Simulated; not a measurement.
# Mg4Pt2Zr2, PBE: a self-consistent calculation at fixed positions

Program: an electronic-structure code (development build), plane waves with its own PAW datasets. The cell is a known structure type with other elements put in, at an estimated volume. It was generated, and needn't be a real material.

## Input

Lengths are in Å, energies in eV and positions fractional. Keys for the starting density, mixing and convergence are left out.

```yaml
crystal:
  lattice:
    - [2.127136, 3.684306, 0.0]
    - [-2.127136, 3.684306, 0.0]
    - [0.0, 0.0, 8.542547]
  atoms:
    - { symbol: Mg, position: [0.33333, 0.33334, 0.5782] }
    - { symbol: Mg, position: [0.66666, 0.66667, 0.0782] }
    - { symbol: Mg, position: [0.33333, 0.33334, 0.9218] }
    - { symbol: Mg, position: [0.66667, 0.66667, 0.4218] }
    - { symbol: Pt, position: [0.33333, 0.33334, 0.25] }
    - { symbol: Pt, position: [0.66666, 0.66667, 0.75] }
    - { symbol: Zr, position: [0.0, 0.0, 0.25] }
    - { symbol: Zr, position: [0.0, 0.0, 0.75] }
kpoints:
  mp_grid: { grid: [5, 5, 2], shift: [0.0, 0.0, 0.0] }
magnetization:
  spin_polarized: false
scf:
  occupations: { method: fermi_dirac }
  lower_state_search: "off"
hamiltonian:
  pseudopotentials: { kind: paw }
  xc: pbe
basis:
  ecutwfc: 420
```

## Result

- Free energy: -41109.6522 eV per cell, -5138.7065 eV per atom (its zero depends on the PAW datasets)
- Energy extrapolated to zero smearing: -41109.6054 eV per cell
- Valence electrons: 100
- k-points at the start of the run: 10
- Spin: not polarised

Electrons near each atom are the smooth valence density's integral over a sphere (radii in Å: Mg 1.40, Pt 1.40, Zr 1.40). The spheres may overlap, only waves up to 11 Å⁻¹ are summed, and the values aren't ionic charges.

| Atom | Electrons |
|---|---|
| Mg 1 | 9.28 |
| Mg 2 | 9.28 |
| Mg 3 | 9.28 |
| Mg 4 | 9.28 |
| Pt 5 | 17.50 |
| Pt 6 | 17.50 |
| Zr 7 | 10.64 |
| Zr 8 | 10.64 |

Long-wave Fourier components of the smooth valence density, as its integral over the cell times exp(-iG·r), in electrons:

| h k l | d, Å | Re | Im |
|---|---|---|---|
| 0 0 2 | 4.271 | -26.3 | 0.00 |
| 1 0 0 | 3.684 | -13.6 | 0.00 |
| 0 1 0 | 3.684 | -13.6 | 0.00 |
| 1 1 0 | 3.684 | -13.6 | 0.00 |
| 1 0 1 | 3.383 | -8.56 | 0.00 |
| 1 0 -1 | 3.383 | 8.56 | 0.00 |
| 0 1 1 | 3.383 | -8.56 | 0.00 |
| 0 1 -1 | 3.383 | 8.56 | 0.00 |
| 1 1 1 | 3.383 | 8.56 | 0.00 |
| 1 1 -1 | 3.383 | -8.56 | 0.00 |
| 0 1 2 | 2.790 | -8.36 | 0.00 |
| 0 1 -2 | 2.790 | -8.36 | 0.00 |
| 1 0 2 | 2.790 | -8.36 | 0.00 |
| 1 0 -2 | 2.790 | -8.36 | 0.00 |

This state isn't known to be the ground state.
